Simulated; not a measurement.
# GaO2Cu, PBE +U: a self-consistent calculation at fixed positions

Program: an electronic-structure code (development build), plane waves with its own PAW datasets. The cell is strained, with displaced atoms. It was generated, and needn't be a real material.

## Input

Lengths are in Å, energies in eV and positions fractional. Keys for the starting density, mixing and convergence are left out.

```yaml
crystal:
  lattice:
    - [0.883384, -1.42173, -2.686382]
    - [0.087622, 1.583218, -2.634798]
    - [4.98073, 1.33914, 2.434825]
  atoms:
    - { symbol: Ga, position: [0.480708, 0.514323, 0.488973] }
    - { symbol: O, position: [0.093254, 0.132869, 0.33345] }
    - { symbol: O, position: [0.920621, 0.848828, 0.6972] }
    - { symbol: Cu, position: [0.973613, 0.997249, 0.008151] }
kpoints:
  mp_grid: { grid: [7, 7, 3], shift: [0.0, 0.0, 0.5] }
magnetization:
  spin_polarized: true
scf:
  occupations: { method: fermi_dirac }
hamiltonian:
  pseudopotentials: { kind: paw }
  xc: pbe
  hubbard:
    projectors: all-electron-ortho-atomic
    sites: [{ species: Cu, l: d, u: 4.33, j: 0.88 }]
    double_counting: amf
basis:
  ecutwfc: 420
```

## Result

- Free energy: -11542.8817 eV per cell, -2885.7204 eV per atom (its zero depends on the PAW datasets)
- Energy extrapolated to zero smearing: -11542.8802 eV per cell
- Valence electrons: 44
- k-points at the start of the run: 74
- Spin: collinear, with every site's spin moment under 0.01 μB

Electrons near each atom are the smooth valence density's integral over a sphere (radii in Å: Ga 1.40, O 0.95, Cu 1.40). The spheres may overlap, only waves up to 11 Å⁻¹ are summed, and the values aren't ionic charges.

| Atom | Electrons |
|---|---|
| Ga 1 | 12.54 |
| O 2 | 5.79 |
| O 3 | 5.75 |
| Cu 4 | 19.42 |

Eigenvalues of the Hubbard occupation matrices (spin up; spin down):

- Cu 4 3d: 0.83 0.99 0.99 0.99 1.00; 0.83 0.99 0.99 0.99 1.00

Long-wave Fourier components of the smooth valence density, as the integral over the cell of the density times exp(-iG·r), in electrons:

| h k l | d, Å | Re | Im |
|---|---|---|---|
| 0 0 1 | 5.513 | 1.52 | -1.16 |
| 0 0 2 | 2.757 | 17.1 | 0.77 |
| 1 0 0 | 2.709 | 12.3 | 0.93 |
| 1 1 -1 | 2.638 | 11.7 | 4.24 |
| 0 1 0 | 2.635 | 10.4 | 1.27 |
| 1 1 0 | 2.614 | 22.7 | 2.73 |
| 1 0 -1 | 2.572 | 22.2 | 3.37 |
| 0 1 -1 | 2.504 | 24.6 | 0.17 |
| 1 0 1 | 2.312 | 14.2 | 3.73 |
| 0 1 1 | 2.268 | 13.3 | -0.33 |
| 1 1 -2 | 2.198 | 13.6 | 1.47 |
| 1 1 1 | 2.158 | -1.76 | 1.36 |
| 1 0 -2 | 2.077 | -1.86 | 2.35 |
| 0 1 -2 | 2.039 | -1.44 | 1.48 |

This state isn't known to be the ground state.
